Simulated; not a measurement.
# Sb2NiWO6, a composed functional: a self-consistent calculation at fixed positions

Program: an electronic-structure code (development build), plane waves with its own PAW datasets. The cell is a known structure type with other elements put in, at an estimated volume. It was generated, and needn't be a real material.

## Input

Lengths are in Å, energies in eV and positions fractional. Keys for the starting density, mixing and convergence are left out.

```yaml
crystal:
  lattice:
    - [0.0, 5.22928198, 0.0]
    - [5.22928198, 0.0, 0.0]
    - [2.61464099, 2.61464099, -4.05823418]
  atoms:
    - { symbol: Sb, position: [0.75, 0.25, 0.5] }
    - { symbol: Sb, position: [0.25, 0.75, 0.5] }
    - { symbol: Ni, position: [0.0, 0.0, 0.0] }
    - { symbol: W, position: [0.5, 0.5, 0.0] }
    - { symbol: O, position: [0.238, 0.272, 0.0] }
    - { symbol: O, position: [0.272, 0.762, 0.0] }
    - { symbol: O, position: [0.762, 0.728, 0.0] }
    - { symbol: O, position: [0.728, 0.238, 0.0] }
    - { symbol: O, position: [0.28, 0.28, 0.44] }
    - { symbol: O, position: [0.72, 0.72, 0.56] }
kpoints:
  mp_grid: { grid: [4, 4, 5], shift: [0.0, 0.0, 0.0] }
magnetization:
  spin_polarized: false
scf:
  occupations: { method: fermi_dirac }
  lower_state_search: "off"
hamiltonian:
  pseudopotentials: { kind: paw }
  xc: { exchange: { b88: 0.22, slater: 0.78 }, correlation: pbe }
basis:
  ecutwfc: 420
```

## Result

- Free energy: -31855.4333 eV per cell, -3185.5433 eV per atom (its zero depends on the PAW datasets)
- Energy extrapolated to zero smearing: -31855.3144 eV per cell
- Valence electrons: 98
- k-points at the start of the run: 42
- Spin: not polarised

Electrons near each atom are the smooth valence density's integral over a sphere (radii in Å: Sb 1.40, Ni 1.38, W 1.40, O 0.95). The spheres may overlap, only waves up to 11 Å⁻¹ are summed, and the values aren't ionic charges.

| Atom | Electrons |
|---|---|
| Sb 1 | 12.73 |
| Sb 2 | 12.73 |
| Ni 3 | 18.49 |
| W 4 | 15.20 |
| O 5 | 5.77 |
| O 6 | 5.77 |
| O 7 | 5.77 |
| O 8 | 5.77 |
| O 9 | 5.75 |
| O 10 | 5.75 |

Long-wave Fourier components of the smooth valence density, as its integral over the cell times exp(-iG·r), in electrons:

| h k l | d, Å | Re | Im |
|---|---|---|---|
| 0 1 0 | 4.396 | 3.01 | 0.00 |
| 0 1 1 | 4.396 | 3.01 | 0.00 |
| 1 0 0 | 4.396 | 3.01 | 0.00 |
| 1 0 1 | 4.396 | 3.01 | 0.00 |
| 0 0 1 | 4.058 | 14.0 | 0.00 |
| 1 1 1 | 3.698 | 12.9 | 0.00 |
| 1 -1 0 | 3.698 | 12.9 | 0.00 |
| 1 1 0 | 2.733 | 27.6 | 0.00 |
| 1 1 2 | 2.733 | 27.6 | 0.00 |
| 1 -1 1 | 2.733 | 27.6 | 0.00 |
| 1 -1 -1 | 2.733 | 27.6 | 0.00 |
| 0 2 1 | 2.615 | 26.7 | 0.00 |
| 2 0 1 | 2.615 | 26.7 | 0.00 |
| 0 1 2 | 2.403 | 10.0 | 0.00 |

This state isn't known to be the ground state.
